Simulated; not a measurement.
# I2Pd4Al, PBEsol with spin-orbit coupling: a self-consistent calculation at fixed positions

Program: an electronic-structure code (development build), plane waves with its own PAW datasets. The cell is a crystal's, with a point defect. It was generated, and needn't be a real material.

## Input

Lengths are in Å, energies in eV and positions fractional. Keys for the starting density, mixing and convergence are left out.

```yaml
crystal:
  lattice:
    - [0.005167, 4.148446, 0.005973]
    - [4.081028, 0.005167, -0.05847]
    - [2.184216, 2.062391, -9.861862]
  atoms:
    - { symbol: I, position: [0.198566, 0.161077, 0.648565] }
    - { symbol: I, position: [0.885949, 0.776297, 0.377841] }
    - { symbol: Pd, position: [0.582317, 0.13904, 0.81918], spin: 1, spin_axis: [0.21187, 0.20005, -0.9566] }
    - { symbol: Pd, position: [0.116578, 0.588584, 0.82647], spin: 1, spin_axis: [0.21187, 0.20005, -0.9566] }
    - { symbol: Pd, position: [0.375103, 0.893759, 0.156344], spin: 1, spin_axis: [0.21187, 0.20005, -0.9566] }
    - { symbol: Pd, position: [0.940282, 0.425608, 0.166309], spin: 1, spin_axis: [0.21187, 0.20005, -0.9566] }
    - { symbol: Al, position: [0.504316, 0.481224, 0.994432] }
kpoints:
  mp_grid: { grid: [5, 5, 2], shift: [0.0, 0.5, 0.0] }
magnetization:
  noncollinear: true
  spin_orbit: true
scf:
  occupations: { method: fermi_dirac }
hamiltonian:
  pseudopotentials: { kind: paw_fr }
  xc: pbesol
basis:
  ecutwfc: 420
```

## Result

- Free energy: -43030.7997 eV per cell, -6147.2571 eV per atom (its zero depends on the PAW datasets)
- Energy extrapolated to zero smearing: -43030.7184 eV per cell
- Valence electrons: 109
- k-points at the start of the run: 50
- Spin: spinor wavefunctions, with every site's spin moment under 0.01 μB

Electrons near each atom are the smooth valence density's integral over a sphere (radii in Å: I 1.40, Pd 1.40, Al 1.40). The spheres may overlap, only waves up to 11 Å⁻¹ are summed, and the values aren't ionic charges.

| Atom | Electrons |
|---|---|
| I 1 | 15.14 |
| I 2 | 15.04 |
| Pd 3 | 17.31 |
| Pd 4 | 17.30 |
| Pd 5 | 17.23 |
| Pd 6 | 17.17 |
| Al 7 | 2.19 |

Long-wave Fourier components of the smooth valence density, as its integral over the cell times exp(-iG·r), in electrons:

| h k l | d, Å | Re | Im |
|---|---|---|---|
| 0 0 1 | 9.833 | 14.9 | 3.47 |
| 0 0 2 | 4.916 | -33.6 | -2.38 |
| 1 0 0 | 4.061 | 13.5 | -10.8 |
| 1 0 1 | 4.057 | 3.85 | -11.5 |
| 0 1 1 | 4.018 | 13.5 | 0.91 |
| 0 1 0 | 3.972 | 3.06 | 0.64 |
| 1 0 -1 | 3.510 | -20.6 | 4.57 |
| 0 1 2 | 3.509 | -15.7 | -0.53 |
| 1 0 2 | 3.501 | -22.0 | 7.69 |
| 0 1 -1 | 3.420 | -27.0 | -4.68 |
| 0 0 3 | 3.277 | -30.7 | -11.8 |
| 1 1 1 | 2.913 | -23.6 | -0.60 |
| 1 -1 0 | 2.905 | -26.8 | -10.8 |
| 0 1 3 | 2.873 | 19.2 | -2.53 |

This state isn't known to be the ground state.
